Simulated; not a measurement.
# Ni4P4Se4, PBE: a self-consistent calculation at fixed positions

Program: an electronic-structure code (development build), plane waves with its own PAW datasets. The cell is a known structure type with other elements put in, then strained and with its atoms displaced. It was generated, and needn't be a real material.

## Input

Lengths are in Å, energies in eV and positions fractional. Keys for the starting density, mixing and convergence are left out.

```yaml
crystal:
  lattice:
    - [5.640829, 0.030183, -0.025482]
    - [0.030183, 5.618453, -0.002845]
    - [-0.025482, -0.002845, 5.653528]
  atoms:
    - { symbol: Ni, position: [0.013404, 0.98379, 0.993318] }
    - { symbol: Ni, position: [0.471661, 0.013527, 0.49909] }
    - { symbol: Ni, position: [0.496746, 0.493506, 0.970062] }
    - { symbol: Ni, position: [0.992022, 0.481899, 0.510677] }
    - { symbol: P, position: [0.594094, 0.604117, 0.619055] }
    - { symbol: P, position: [0.888401, 0.36366, 0.10437] }
    - { symbol: P, position: [0.135621, 0.871135, 0.385451] }
    - { symbol: P, position: [0.369408, 0.120558, 0.890989] }
    - { symbol: Se, position: [0.389552, 0.405752, 0.366246] }
    - { symbol: Se, position: [0.115822, 0.614093, 0.87933] }
    - { symbol: Se, position: [0.891213, 0.13295, 0.634124] }
    - { symbol: Se, position: [0.606374, 0.870117, 0.100118] }
kpoints:
  mp_grid: { grid: [3, 3, 3], shift: [0.0, 0.5, 0.5] }
magnetization:
  spin_polarized: false
scf:
  occupations: { method: fermi_dirac }
  lower_state_search: "off"
hamiltonian:
  pseudopotentials: { kind: paw }
  xc: pbe
basis:
  ecutwfc: 420
```

## Result

- Free energy: -48259.9915 eV per cell, -4021.6660 eV per atom (its zero depends on the PAW datasets)
- Energy extrapolated to zero smearing: -48259.8973 eV per cell
- Valence electrons: 156
- k-points at the start of the run: 14
- Spin: not polarised

Electrons near each atom are the smooth valence density's integral over a sphere (radii in Å: Ni 1.38, P 1.39, Se 1.40). The spheres may overlap, only waves up to 11 Å⁻¹ are summed, and the values aren't ionic charges.

| Atom | Electrons |
|---|---|
| Ni 1 | 18.23 |
| Ni 2 | 17.97 |
| Ni 3 | 18.31 |
| Ni 4 | 18.12 |
| P 5 | 4.87 |
| P 6 | 4.57 |
| P 7 | 4.61 |
| P 8 | 4.78 |
| Se 9 | 15.34 |
| Se 10 | 15.39 |
| Se 11 | 15.29 |
| Se 12 | 15.23 |

Long-wave Fourier components of the smooth valence density, as its integral over the cell times exp(-iG·r), in electrons:

| h k l | d, Å | Re | Im |
|---|---|---|---|
| 0 0 1 | 5.653 | 2.82 | 6.38 |
| 1 0 0 | 5.640 | -0.59 | -5.59 |
| 0 1 0 | 5.618 | -3.31 | -1.47 |
| 1 0 -1 | 4.011 | 0.93 | -19.4 |
| 1 1 0 | 4.002 | 3.02 | 12.4 |
| 0 1 -1 | 3.987 | 0.12 | 23.6 |
| 0 1 1 | 3.983 | 3.55 | 21.2 |
| 1 0 1 | 3.975 | -2.27 | 21.3 |
| 1 -1 0 | 3.959 | -0.37 | 15.4 |
| 1 1 -1 | 3.277 | 31.9 | -6.69 |
| 1 1 1 | 3.256 | 33.3 | 17.1 |
| 1 -1 -1 | 3.252 | 36.4 | 11.0 |
| 1 -1 1 | 3.235 | 34.6 | -9.21 |
| 0 0 2 | 2.827 | 54.2 | 4.85 |

This state isn't known to be the ground state.
